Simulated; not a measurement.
# Ca2V2O6, LDA: a self-consistent calculation at fixed positions

Program: an electronic-structure code (development build), plane waves with its own PAW datasets. The cell is a known structure type with other elements put in, at an estimated volume. It was generated, and needn't be a real material.

## Input

Lengths are in Å, energies in eV and positions fractional. Keys for the starting density, mixing and convergence are left out.

```yaml
crystal:
  lattice:
    - [3.92959624, 0.0, 0.0]
    - [0.0, 3.92959624, 0.0]
    - [0.0, 0.0, 7.85919249]
  atoms:
    - { symbol: Ca, position: [0.0, 0.0, 0.0] }
    - { symbol: Ca, position: [0.0, 0.0, 0.5] }
    - { symbol: V, position: [0.5, 0.5, 0.25] }
    - { symbol: V, position: [0.5, 0.5, 0.75] }
    - { symbol: O, position: [0.5, 0.5, 0.0] }
    - { symbol: O, position: [0.5, 0.5, 0.5] }
    - { symbol: O, position: [0.0, 0.5, 0.25] }
    - { symbol: O, position: [0.0, 0.5, 0.75] }
    - { symbol: O, position: [0.5, 0.0, 0.25] }
    - { symbol: O, position: [0.5, 0.0, 0.75] }
kpoints:
  mp_grid: { grid: [5, 5, 3], shift: [0.5, 0.5, 0.0] }
magnetization:
  spin_polarized: false
scf:
  occupations: { method: fermi_dirac, width: 0.1304 }
hamiltonian:
  pseudopotentials: { kind: paw }
  xc: lda
basis:
  ecutwfc: 420
```

## Result

- Free energy: -12609.7951 eV per cell, -1260.9795 eV per atom (its zero depends on the PAW datasets)
- Energy extrapolated to zero smearing: -12609.7134 eV per cell
- Valence electrons: 82
- k-points at the start of the run: 12
- Spin: not polarised

Electrons near each atom are the smooth valence density's integral over a sphere (radii in Å: Ca 1.40, V 1.40, O 0.95). The spheres may overlap, only waves up to 11 Å⁻¹ are summed, and the values aren't ionic charges.

| Atom | Electrons |
|---|---|
| Ca 1 | 8.31 |
| Ca 2 | 8.31 |
| V 3 | 13.10 |
| V 4 | 13.10 |
| O 5 | 5.63 |
| O 6 | 5.63 |
| O 7 | 5.63 |
| O 8 | 5.63 |
| O 9 | 5.63 |
| O 10 | 5.63 |

Long-wave Fourier components of the smooth valence density, as its integral over the cell times exp(-iG·r), in electrons:

| h k l | d, Å | Re | Im |
|---|---|---|---|
| 0 0 2 | 3.930 | -15.9 | 0.00 |
| 0 1 0 | 3.930 | -16.0 | 0.00 |
| 1 0 0 | 3.930 | -16.0 | 0.00 |
| 0 1 2 | 2.779 | 17.4 | 0.00 |
| 0 1 -2 | 2.779 | 17.4 | 0.00 |
| 1 0 2 | 2.779 | 17.4 | 0.00 |
| 1 0 -2 | 2.779 | 17.4 | 0.00 |
| 1 1 0 | 2.779 | 17.4 | 0.00 |
| 1 -1 0 | 2.779 | 17.4 | 0.00 |
| 1 1 2 | 2.269 | 16.6 | 0.00 |
| 1 1 -2 | 2.269 | 16.6 | 0.00 |
| 1 -1 2 | 2.269 | 16.6 | 0.00 |
| 1 -1 -2 | 2.269 | 16.6 | 0.00 |
| 0 0 4 | 1.965 | 35.4 | 0.00 |

This state isn't known to be the ground state.
